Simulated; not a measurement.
# Li2Y2F8, r2SCAN: a self-consistent calculation at fixed positions

Program: an electronic-structure code (development build), plane waves with its own PAW datasets. The cell matches entry 1531435 of the Crystallography Open Database, at 1.000 times its volume per atom.

## Input

Lengths are in Å, energies in eV and positions fractional. Keys for the starting density, mixing and convergence are left out.

```yaml
crystal:
  lattice:
    - [0.0, 4.95918, 0.0]
    - [4.95918, 0.0, 0.0]
    - [2.47959, 2.47959, -5.252797]
  atoms:
    - { symbol: Li, position: [0.375, 0.125, 0.75] }
    - { symbol: Li, position: [0.625, 0.875, 0.25] }
    - { symbol: "Y", position: [0.875, 0.625, 0.75] }
    - { symbol: "Y", position: [0.125, 0.375, 0.25] }
    - { symbol: F, position: [0.1213, 0.7606, 0.92] }
    - { symbol: F, position: [0.2606, 0.9587, 0.42] }
    - { symbol: F, position: [0.4587, 0.3194, 0.92] }
    - { symbol: F, position: [0.8194, 0.6213, 0.42] }
    - { symbol: F, position: [0.8787, 0.2394, 0.08] }
    - { symbol: F, position: [0.7394, 0.0413, 0.58] }
    - { symbol: F, position: [0.5413, 0.6806, 0.08] }
    - { symbol: F, position: [0.1806, 0.3787, 0.58] }
kpoints:
  mp_grid: { grid: [4, 4, 4], shift: [0.0, 0.0, 0.0] }
magnetization:
  spin_polarized: false
scf:
  occupations: { method: fermi_dirac }
  lower_state_search: "off"
hamiltonian:
  pseudopotentials: { kind: paw }
  xc: r2scan
basis:
  ecutwfc: 500
```

## Result

- Free energy: -14632.6777 eV per cell, -1219.3898 eV per atom (its zero depends on the PAW datasets)
- Energy extrapolated to zero smearing: -14632.6777 eV per cell
- Valence electrons: 84
- k-points at the start of the run: 14
- Spin: not polarised

Electrons near each atom are the smooth valence density's integral over a sphere (radii in Å: Li 1.40, Y 1.40, F 0.96). The spheres may overlap, only waves up to 11 Å⁻¹ are summed, and the values aren't ionic charges.

| Atom | Electrons |
|---|---|
| Li 1 | 4.19 |
| Li 2 | 4.19 |
| Y 3 | 9.16 |
| Y 4 | 9.16 |
| F 5 | 6.82 |
| F 6 | 6.82 |
| F 7 | 6.82 |
| F 8 | 6.82 |
| F 9 | 6.82 |
| F 10 | 6.82 |
| F 11 | 6.82 |
| F 12 | 6.82 |

Long-wave Fourier components of the smooth valence density, as its integral over the cell times exp(-iG·r), in electrons:

| h k l | d, Å | Re | Im |
|---|---|---|---|
| 0 1 0 | 4.485 | -8.70 | 0.00 |
| 0 1 1 | 4.485 | -8.70 | 0.00 |
| 1 0 0 | 4.485 | 8.70 | 0.00 |
| 1 0 1 | 4.485 | -8.70 | 0.00 |
| 1 1 0 | 2.917 | -12.0 | 0.00 |
| 1 -1 1 | 2.917 | 12.0 | 0.00 |
| 1 -1 -1 | 2.917 | -12.0 | 0.00 |
| 1 1 2 | 2.917 | 12.0 | 0.00 |
| 0 1 2 | 2.861 | -5.69 | 0.00 |
| 0 1 -1 | 2.861 | -5.69 | 0.00 |
| 1 0 2 | 2.861 | 5.69 | 0.00 |
| 1 0 -1 | 2.861 | -5.69 | 0.00 |
| 0 0 2 | 2.626 | 9.53 | 0.00 |
| 0 2 1 | 2.480 | -16.9 | 0.00 |

This state isn't known to be the ground state.
